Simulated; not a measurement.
# RbTl3Se4, r2SCAN: a self-consistent calculation at fixed positions

Program: an electronic-structure code (development build), plane waves with its own PAW datasets. The cell is a crystal's, with a point defect. It was generated, and needn't be a real material.

## Input

Lengths are in Å, energies in eV and positions fractional. Keys for the starting density, mixing and convergence are left out.

```yaml
crystal:
  lattice:
    - [-4.144957, 4.253028, 3.670177]
    - [4.195531, -4.165656, 3.627843]
    - [3.960609, 3.981308, -3.569658]
  atoms:
    - { symbol: Rb, position: [0.243216, 0.246381, 0.99749] }
    - { symbol: Tl, position: [0.76466, 0.78472, 0.00143] }
    - { symbol: Tl, position: [0.744861, 0.229867, 0.479764] }
    - { symbol: Tl, position: [0.21174, 0.755738, 0.463593] }
    - { symbol: Se, position: [0.690716, 0.155585, 0.865019] }
    - { symbol: Se, position: [0.186748, 0.304968, 0.506402] }
    - { symbol: Se, position: [0.293743, 0.766679, 0.107286] }
    - { symbol: Se, position: [0.819836, 0.693135, 0.493071] }
kpoints:
  mp_grid: { grid: [3, 4, 3], shift: [0.5, 0.5, 0.0] }
magnetization:
  spin_polarized: false
scf:
  occupations: { method: fermi_dirac }
  lower_state_search: "off"
hamiltonian:
  pseudopotentials: { kind: paw }
  xc: r2scan
basis:
  ecutwfc: 500
```

## Result

- Free energy: -59570.1584 eV per cell, -7446.2698 eV per atom (its zero depends on the PAW datasets)
- Energy extrapolated to zero smearing: -59570.1535 eV per cell
- Valence electrons: 112
- k-points at the start of the run: 18
- Spin: not polarised

Electrons near each atom are the smooth valence density's integral over a sphere (radii in Å: Rb 1.40, Tl 1.40, Se 1.40). The spheres may overlap, only waves up to 11 Å⁻¹ are summed, and the values aren't ionic charges.

| Atom | Electrons |
|---|---|
| Rb 1 | 7.48 |
| Tl 2 | 11.15 |
| Tl 3 | 11.12 |
| Tl 4 | 11.22 |
| Se 5 | 14.88 |
| Se 6 | 14.86 |
| Se 7 | 14.91 |
| Se 8 | 14.89 |

Long-wave Fourier components of the smooth valence density, as its integral over the cell times exp(-iG·r), in electrons:

| h k l | d, Å | Re | Im |
|---|---|---|---|
| 1 -1 0 | 5.925 | -10.8 | 4.62 |
| 0 0 1 | 5.663 | -11.1 | -1.93 |
| 1 0 0 | 5.526 | 5.92 | 3.18 |
| 0 1 0 | 5.476 | 3.73 | 5.66 |
| 1 0 -1 | 5.396 | -0.64 | 3.47 |
| 0 1 -1 | 5.393 | -3.08 | 1.99 |
| 1 -1 1 | 4.113 | -6.70 | 8.31 |
| 1 -1 -1 | 4.075 | -2.86 | 5.17 |
| 1 1 -1 | 3.648 | 18.7 | 6.73 |
| 2 -1 0 | 3.350 | 24.3 | -0.09 |
| 1 -2 0 | 3.317 | -30.0 | 1.62 |
| 2 -1 -1 | 3.310 | -28.5 | 6.64 |
| 1 -2 1 | 3.308 | 35.6 | -5.15 |
| 1 0 1 | 3.270 | -29.8 | -0.37 |

This state isn't known to be the ground state.
